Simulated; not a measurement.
# Ni2O4H4, PBE +U: a self-consistent calculation at fixed positions

Program: an electronic-structure code (development build), plane waves with its own PAW datasets. The cell matches entry 1548811 of the Crystallography Open Database, at 1.025 times its volume per atom.

## Input

Lengths are in Å, energies in eV and positions fractional. Keys for the starting density, mixing and convergence are left out.

```yaml
crystal:
  lattice:
    - [3.152214, 0.0, 4.643436]
    - [-1.576107, 2.729899, 0.0]
    - [3.152214, 0.0, -4.643436]
  atoms:
    - { symbol: Ni, position: [0.0, 0.0, 0.0], spin: 2.0 }
    - { symbol: Ni, position: [0.5, 0.0, 0.5], spin: -2.0 }
    - { symbol: O, position: [0.2743, 0.6667, 0.059] }
    - { symbol: O, position: [0.7743, 0.6667, 0.559] }
    - { symbol: O, position: [0.2257, 0.3333, 0.441] }
    - { symbol: O, position: [0.7257, 0.3333, 0.941] }
    - { symbol: H, position: [0.3935, 0.6667, 0.9398] }
    - { symbol: H, position: [0.8935, 0.6667, 0.4398] }
    - { symbol: H, position: [0.1065, 0.3333, 0.5602] }
    - { symbol: H, position: [0.6065, 0.3333, 0.0602] }
kpoints:
  mp_grid: { grid: [4, 7, 4], shift: [0.0, 0.0, 0.0] }
magnetization:
  spin_polarized: true
scf:
  occupations: { method: methfessel_paxton, width: 0.0727 }
hamiltonian:
  pseudopotentials: { kind: paw }
  xc: pbe
  hubbard:
    sites: [{ species: Ni, l: d, u_eff: 1.52 }]
    projectors: all-electron-ortho-atomic
basis:
  ecutwfc: 420
```

## Result

- Free energy: -14009.3199 eV per cell, -1400.9320 eV per atom (its zero depends on the PAW datasets)
- Energy extrapolated to zero smearing: -14009.3199 eV per cell
- Valence electrons: 64
- k-points at the start of the run: 58
- Spin: collinear
- Total spin moment of the cell: about 0.0 μB

Electrons near each atom are the smooth valence density's integral over a sphere (radii in Å: Ni 1.38, O 0.95, H 0.66). The spheres may overlap, only waves up to 11 Å⁻¹ are summed, and the values aren't ionic charges. The spin moments are the program's own, from other spheres that don't overlap.

| Atom | Electrons | Spin moment, μB |
|---|---|---|
| Ni 1 | 17.63 | 1.61 |
| Ni 2 | 17.63 | -1.61 |
| O 3 | 5.73 | 0.03 |
| O 4 | 5.73 | -0.03 |
| O 5 | 5.73 | -0.03 |
| O 6 | 5.73 | 0.03 |
| H 7 | 0.76 | 0.00 |
| H 8 | 0.76 | 0.00 |
| H 9 | 0.76 | 0.00 |
| H 10 | 0.76 | 0.00 |

Long-wave Fourier components of the smooth valence density, as its integral over the cell times exp(-iG·r), in electrons:

| h k l | d, Å | Re | Im |
|---|---|---|---|
| 1 0 -1 | 4.643 | 33.2 | 0.00 |
| 0 1 0 | 2.730 | 16.5 | 0.00 |
| 1 0 1 | 2.730 | 16.5 | 0.00 |
| 1 -1 1 | 2.730 | 16.5 | 0.00 |
| 1 1 -1 | 2.353 | 35.6 | 0.00 |
| 1 -1 -1 | 2.353 | 10.0 | 0.00 |
| 0 0 2 | 2.353 | 35.6 | 0.00 |
| 0 1 -2 | 2.353 | 10.0 | 0.00 |
| 2 0 0 | 2.353 | 10.0 | 0.00 |
| 2 -1 0 | 2.353 | 35.6 | 0.00 |
| 2 0 -2 | 2.322 | 11.3 | 0.00 |
| 2 1 -2 | 1.769 | 25.9 | 0.00 |
| 2 -1 -2 | 1.769 | 19.9 | 0.00 |
| 1 0 -3 | 1.769 | 25.9 | 0.00 |

This state isn't known to be the ground state.
